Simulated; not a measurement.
# YOs2Si2, a composed functional: a self-consistent calculation at fixed positions

Program: an electronic-structure code (development build), plane waves with its own PAW datasets. The cell matches entry 1538234 of the Crystallography Open Database, at 1.048 times its volume per atom.

## Input

Lengths are in Å, energies in eV and positions fractional. Keys for the starting density, mixing and convergence are left out.

```yaml
crystal:
  lattice:
    - [0.0, 4.200911, 0.0]
    - [4.200911, 0.0, 0.0]
    - [2.100455, 2.100455, -4.922158]
  atoms:
    - { symbol: "Y", position: [0.0, 0.0, 0.0] }
    - { symbol: Os, position: [0.75, 0.25, 0.5] }
    - { symbol: Os, position: [0.25, 0.75, 0.5] }
    - { symbol: Si, position: [0.375, 0.375, 0.25] }
    - { symbol: Si, position: [0.625, 0.625, 0.75] }
kpoints:
  mp_grid: { grid: [3, 3, 3], shift: [0, 0, 0] }
magnetization:
  spin_polarized: false
scf:
  occupations: { method: methfessel_paxton, width: 0.0772 }
hamiltonian:
  pseudopotentials: { kind: paw }
  xc: { preset: r2scan0, exx: 0.355 }
basis:
  ecutwfc: 500
```

## Result

The hybrid ran on the mesh above. Its free energy and density were then corrected to a 5×5×4 mesh, by adding the change that an r2SCAN run showed between the two meshes.

- Free energy: -27924.7545 eV per cell, -5584.9509 eV per atom (its zero depends on the PAW datasets)
- Valence electrons: 51
- k-points at the start of the run: 6
- Spin: not polarised

Electrons near each atom are the smooth valence density's integral over a sphere (radii in Å: Y 1.40, Os 1.40, Si 1.40). The spheres may overlap, only waves up to 11 Å⁻¹ are summed, and the values aren't ionic charges.

| Atom | Electrons |
|---|---|
| Y 1 | 8.72 |
| Os 2 | 15.08 |
| Os 3 | 15.08 |
| Si 4 | 3.94 |
| Si 5 | 3.94 |

Long-wave Fourier components of the smooth valence density, as its integral over the cell times exp(-iG·r), in electrons:

| h k l | d, Å | Re | Im |
|---|---|---|---|
| 0 0 1 | 4.922 | -17.9 | 0.00 |
| 0 1 0 | 3.864 | 4.05 | 0.00 |
| 0 1 1 | 3.864 | 4.05 | 0.00 |
| 1 0 0 | 3.864 | 4.05 | 0.00 |
| 1 0 1 | 3.864 | 4.05 | 0.00 |
| 1 -1 0 | 2.970 | -10.9 | 0.00 |
| 1 1 1 | 2.970 | -10.9 | 0.00 |
| 0 1 2 | 2.586 | 5.16 | 0.00 |
| 1 0 2 | 2.586 | 5.16 | 0.00 |
| 0 1 -1 | 2.586 | 5.16 | 0.00 |
| 1 0 -1 | 2.586 | 5.16 | 0.00 |
| 1 1 0 | 2.543 | 19.1 | 0.00 |
| 1 1 2 | 2.543 | 19.1 | 0.00 |
| 1 -1 1 | 2.543 | 19.1 | 0.00 |

This state isn't known to be the ground state.
